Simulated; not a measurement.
# O3TiLa, a composed functional: a self-consistent calculation at fixed positions

Program: an electronic-structure code (development build), plane waves with its own PAW datasets. The cell is a known structure type with other elements put in, at an estimated volume. It was generated, and needn't be a real material.

## Input

Lengths are in Å, energies in eV and positions fractional. Keys for the starting density, mixing and convergence are left out.

```yaml
crystal:
  lattice:
    - [4.11632561, 0.0, 0.0]
    - [0.0, 4.11632561, 0.0]
    - [0.0, 0.0, 4.11632561]
  atoms:
    - { symbol: O, position: [0.5, 0.5, 0.0] }
    - { symbol: O, position: [0.0, 0.5, 0.5] }
    - { symbol: O, position: [0.5, 0.0, 0.5] }
    - { symbol: Ti, position: [0.5, 0.5, 0.5], spin: 1.0 }
    - { symbol: La, position: [0.0, 0.0, 0.0] }
kpoints:
  mp_grid: { grid: [5, 5, 5], shift: [0, 0, 0] }
magnetization:
  spin_polarized: true
scf:
  occupations: { method: fermi_dirac }
hamiltonian:
  pseudopotentials: { kind: paw }
  xc: { preset: r2scan0, exx: 0.197 }
basis:
  ecutwfc: 500
```

## Result

- Free energy: -10481.6242 eV per cell, -2096.3248 eV per atom (its zero depends on the PAW datasets)
- Energy extrapolated to zero smearing: -10481.6238 eV per cell
- Valence electrons: 41
- k-points at the start of the run: 10
- Spin: collinear
- Total spin moment of the cell: about 1.0 μB

Electrons near each atom are the smooth valence density's integral over a sphere (radii in Å: O 0.95, Ti 1.40, La 1.40). The spheres may overlap, only waves up to 11 Å⁻¹ are summed, and the values aren't ionic charges. The spin moments are the program's own, from other spheres that don't overlap.

| Atom | Electrons | Spin moment, μB |
|---|---|---|
| O 1 | 5.72 | 0.00 |
| O 2 | 5.72 | 0.00 |
| O 3 | 5.72 | 0.03 |
| Ti 4 | 11.39 | 0.71 |
| La 5 | 7.89 | 0.02 |

Long-wave Fourier components of the smooth valence density, as the integral over the cell of the density times exp(-iG·r), in electrons:

| h k l | d, Å | Re | Im |
|---|---|---|---|
| 0 0 1 | 4.116 | -8.20 | 0.00 |
| 0 1 0 | 4.116 | -8.13 | 0.00 |
| 1 0 0 | 4.116 | -8.20 | 0.00 |
| 0 1 1 | 2.911 | 6.26 | 0.00 |
| 0 1 -1 | 2.911 | 6.26 | 0.00 |
| 1 0 1 | 2.911 | 6.18 | 0.00 |
| 1 0 -1 | 2.911 | 6.40 | 0.00 |
| 1 1 0 | 2.911 | 6.26 | 0.00 |
| 1 -1 0 | 2.911 | 6.26 | 0.00 |
| 1 1 1 | 2.377 | 7.93 | 0.00 |
| 1 1 -1 | 2.377 | 7.82 | 0.00 |
| 1 -1 1 | 2.377 | 7.93 | 0.00 |
| 1 -1 -1 | 2.377 | 7.82 | 0.00 |
| 0 0 2 | 2.058 | 16.1 | 0.00 |

This state isn't known to be the ground state. A hybrid can settle in a wrong state on a partly filled d or f shell, so these values are doubtful.
